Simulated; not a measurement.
# V2Zr2Si2, PBE: a self-consistent calculation at fixed positions

Program: an electronic-structure code (development build), plane waves with its own PAW datasets. The cell matches entry 9008332 of the Crystallography Open Database, at 1.011 times its volume per atom.

## Input

Lengths are in Å, energies in eV and positions fractional. Keys for the starting density, mixing and convergence are left out.

```yaml
crystal:
  lattice:
    - [3.708647, 0.0, 0.0]
    - [0.0, 3.708647, 0.0]
    - [0.0, 0.0, 7.238637]
  atoms:
    - { symbol: V, position: [0.0, 0.0, 0.0] }
    - { symbol: V, position: [0.5, 0.5, 0.0] }
    - { symbol: Zr, position: [0.5, 0.0, 0.64] }
    - { symbol: Zr, position: [0.0, 0.5, 0.36] }
    - { symbol: Si, position: [0.5, 0.0, 0.255] }
    - { symbol: Si, position: [0.0, 0.5, 0.745] }
kpoints:
  mp_grid: { grid: [5, 5, 3], shift: [0.5, 0.5, 0.5] }
magnetization:
  spin_polarized: false
scf:
  occupations: { method: fermi_dirac }
  lower_state_search: "off"
hamiltonian:
  pseudopotentials: { kind: paw }
  xc: pbe
basis:
  ecutwfc: 420
```

## Result

- Free energy: -15468.6931 eV per cell, -2578.1155 eV per atom (its zero depends on the PAW datasets)
- Energy extrapolated to zero smearing: -15468.6436 eV per cell
- Valence electrons: 58
- k-points at the start of the run: 12
- Spin: not polarised

Electrons near each atom are the smooth valence density's integral over a sphere (radii in Å: V 1.40, Zr 1.40, Si 1.40). The spheres may overlap, only waves up to 11 Å⁻¹ are summed, and the values aren't ionic charges.

| Atom | Electrons |
|---|---|
| V 1 | 12.34 |
| V 2 | 12.34 |
| Zr 3 | 10.10 |
| Zr 4 | 10.10 |
| Si 5 | 3.72 |
| Si 6 | 3.72 |

Long-wave Fourier components of the smooth valence density, as its integral over the cell times exp(-iG·r), in electrons:

| h k l | d, Å | Re | Im |
|---|---|---|---|
| 0 0 1 | 7.239 | 10.3 | 0.00 |
| 0 0 2 | 3.619 | 12.8 | 0.00 |
| 0 1 1 | 3.301 | 0.00 | 7.32 |
| 0 1 -1 | 3.301 | 0.00 | -7.32 |
| 1 0 1 | 3.301 | 0.00 | -7.32 |
| 1 0 -1 | 3.301 | 0.00 | 7.32 |
| 1 1 0 | 2.622 | 3.64 | 0.00 |
| 1 -1 0 | 2.622 | 3.64 | 0.00 |
| 0 1 2 | 2.590 | 0.00 | -9.42 |
| 0 1 -2 | 2.590 | 0.00 | 9.42 |
| 1 0 2 | 2.590 | 0.00 | 9.42 |
| 1 0 -2 | 2.590 | 0.00 | -9.42 |
| 1 1 1 | 2.466 | 19.8 | 0.00 |
| 1 1 -1 | 2.466 | 19.8 | 0.00 |

This state isn't known to be the ground state.
